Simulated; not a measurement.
# CeN, PBEsol +U with spin-orbit coupling: a self-consistent calculation at fixed positions

Program: an electronic-structure code (development build), plane waves with its own PAW datasets. The cell is a known structure type with other elements put in, at an estimated volume, with no exact symmetry. It was generated, and needn't be a real material.

## Input

Lengths are in Å, energies in eV and positions fractional. Keys for the starting density, mixing and convergence are left out.

```yaml
crystal:
  lattice:
    - [0.0, 2.50701582, 2.50701582]
    - [2.50701582, 0.0, 2.50701582]
    - [2.50701582, 2.50701582, 0.0]
  atoms:
    - { symbol: Ce, position: [0.981486126, 0.01537432, 0.018152372] }
    - { symbol: "N", position: [0.513243422, 0.49659027, 0.49777567] }
kpoints:
  mp_grid: { grid: [6, 6, 6], shift: [0.0, 0.0, 0.0] }
magnetization:
  noncollinear: true
  spin_orbit: true
scf:
  occupations: { method: fermi_dirac, width: 0.0373 }
hamiltonian:
  pseudopotentials: { kind: paw_fr }
  xc: pbesol
  hubbard:
    projectors: all-electron-ortho-atomic
    sites: [{ species: Ce, l: f, u_eff: 3.06 }]
basis:
  ecutwfc: 420
```

## Result

- Free energy: -6870.9616 eV per cell, -3435.4808 eV per atom (its zero depends on the PAW datasets)
- Energy extrapolated to zero smearing: -6870.9585 eV per cell
- Valence electrons: 17
- k-points at the start of the run: 112
- Spin: spinor wavefunctions, with every site's spin moment under 0.01 μB

Electrons near each atom are the smooth valence density's integral over a sphere (radii in Å: Ce 1.40, N 1.02). The spheres may overlap, only waves up to 11 Å⁻¹ are summed, and the values aren't ionic charges.

| Atom | Electrons |
|---|---|
| Ce 1 | 9.42 |
| N 2 | 4.80 |

Eigenvalues of the Hubbard occupation matrices (spin and orbital together):

- Ce 1 4f: 0.03 0.03 0.03 0.03 0.03 0.03 0.06 0.06 0.08 0.08 0.08 0.08 0.10 0.10

Long-wave Fourier components of the smooth valence density, as its integral over the cell times exp(-iG·r), in electrons:

| h k l | d, Å | Re | Im |
|---|---|---|---|
| 0 0 1 | 2.895 | 0.84 | -0.53 |
| 0 1 0 | 2.895 | 0.85 | -0.48 |
| 1 0 0 | 2.895 | 0.85 | 0.77 |
| 1 1 1 | 2.895 | 0.85 | -0.24 |
| 0 1 1 | 2.507 | 5.90 | -0.53 |
| 1 0 1 | 2.507 | 5.96 | -0.20 |
| 1 1 0 | 2.507 | 5.96 | -0.12 |
| 0 1 -1 | 1.773 | 2.18 | 0.02 |
| 1 0 -1 | 1.773 | 2.16 | -0.02 |
| 1 1 2 | 1.773 | 2.17 | -0.18 |
| 1 2 1 | 1.773 | 2.17 | -0.15 |
| 1 -1 0 | 1.773 | 2.16 | -0.04 |
| 2 1 1 | 1.773 | 2.17 | -0.20 |
| 0 1 2 | 1.512 | -1.19 | 0.00 |

A later search on this cell and these settings reached a lower state, so the state above isn't the ground state. An open f shell has many self-consistent states, and a run often ends in a higher one.
